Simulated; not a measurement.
# O3PbTi, r2SCAN with spin-orbit coupling: a self-consistent calculation at fixed positions

Program: an electronic-structure code (development build), plane waves with its own PAW datasets. The cell is strained, with displaced atoms. It was generated, and needn't be a real material.

## Input

Lengths are in Å, energies in eV and positions fractional. Keys for the starting density, mixing and convergence are left out.

```yaml
crystal:
  lattice:
    - [3.84919995, -0.02823862, 0.03553092]
    - [-0.02823862, 3.97283251, 0.03554651]
    - [0.03763243, 0.03764894, 4.13652334]
  atoms:
    - { symbol: O, position: [0.52237069, 0.98958157, 0.6191579] }
    - { symbol: O, position: [0.00127854, 0.50619457, 0.62331882] }
    - { symbol: O, position: [0.50471743, 0.49320956, 0.13360646] }
    - { symbol: Pb, position: [0.99453502, 0.00500235, 0.00620257] }
    - { symbol: Ti, position: [0.50661132, 0.48143204, 0.52833699], spin: 1, spin_axis: [0.0091, 0.0091, 0.99992] }
kpoints:
  mp_grid: { grid: [5, 5, 4], shift: [0.0, 0.5, 0.5] }
magnetization:
  noncollinear: true
  spin_orbit: true
scf:
  occupations: { method: fermi_dirac }
hamiltonian:
  pseudopotentials: { kind: paw_fr }
  xc: r2scan
basis:
  ecutwfc: 500
```

## Result

- Free energy: -16101.0391 eV per cell, -3220.2078 eV per atom (its zero depends on the PAW datasets)
- Energy extrapolated to zero smearing: -16101.0391 eV per cell
- Valence electrons: 44
- k-points at the start of the run: 100
- Spin: spinor wavefunctions, with every site's spin moment under 0.01 μB

Electrons near each atom are the smooth valence density's integral over a sphere (radii in Å: O 0.95, Pb 1.40, Ti 1.40). The spheres may overlap, only waves up to 11 Å⁻¹ are summed, and the values aren't ionic charges.

| Atom | Electrons |
|---|---|
| O 1 | 5.72 |
| O 2 | 5.75 |
| O 3 | 5.83 |
| Pb 4 | 11.84 |
| Ti 5 | 12.43 |

Long-wave Fourier components of the smooth valence density, as the integral over the cell of the density times exp(-iG·r), in electrons:

| h k l | d, Å | Re | Im |
|---|---|---|---|
| 0 0 1 | 4.136 | -3.14 | 4.46 |
| 0 1 0 | 3.972 | -4.28 | -0.97 |
| 1 0 0 | 3.848 | -4.26 | 1.48 |
| 0 1 1 | 2.891 | 10.7 | 1.79 |
| 1 0 1 | 2.844 | 10.6 | 1.46 |
| 0 1 -1 | 2.839 | 11.1 | -1.53 |
| 1 0 -1 | 2.792 | 11.1 | -2.21 |
| 1 -1 0 | 2.784 | 9.29 | -0.19 |
| 1 1 0 | 2.744 | 9.18 | 1.09 |
| 1 1 1 | 2.314 | 7.21 | -7.75 |
| 1 -1 1 | 2.310 | 7.08 | -6.39 |
| 1 -1 -1 | 2.309 | 7.98 | 7.57 |
| 1 1 -1 | 2.260 | 7.64 | 6.16 |
| 0 0 2 | 2.068 | 9.08 | -11.7 |

This state isn't known to be the ground state.
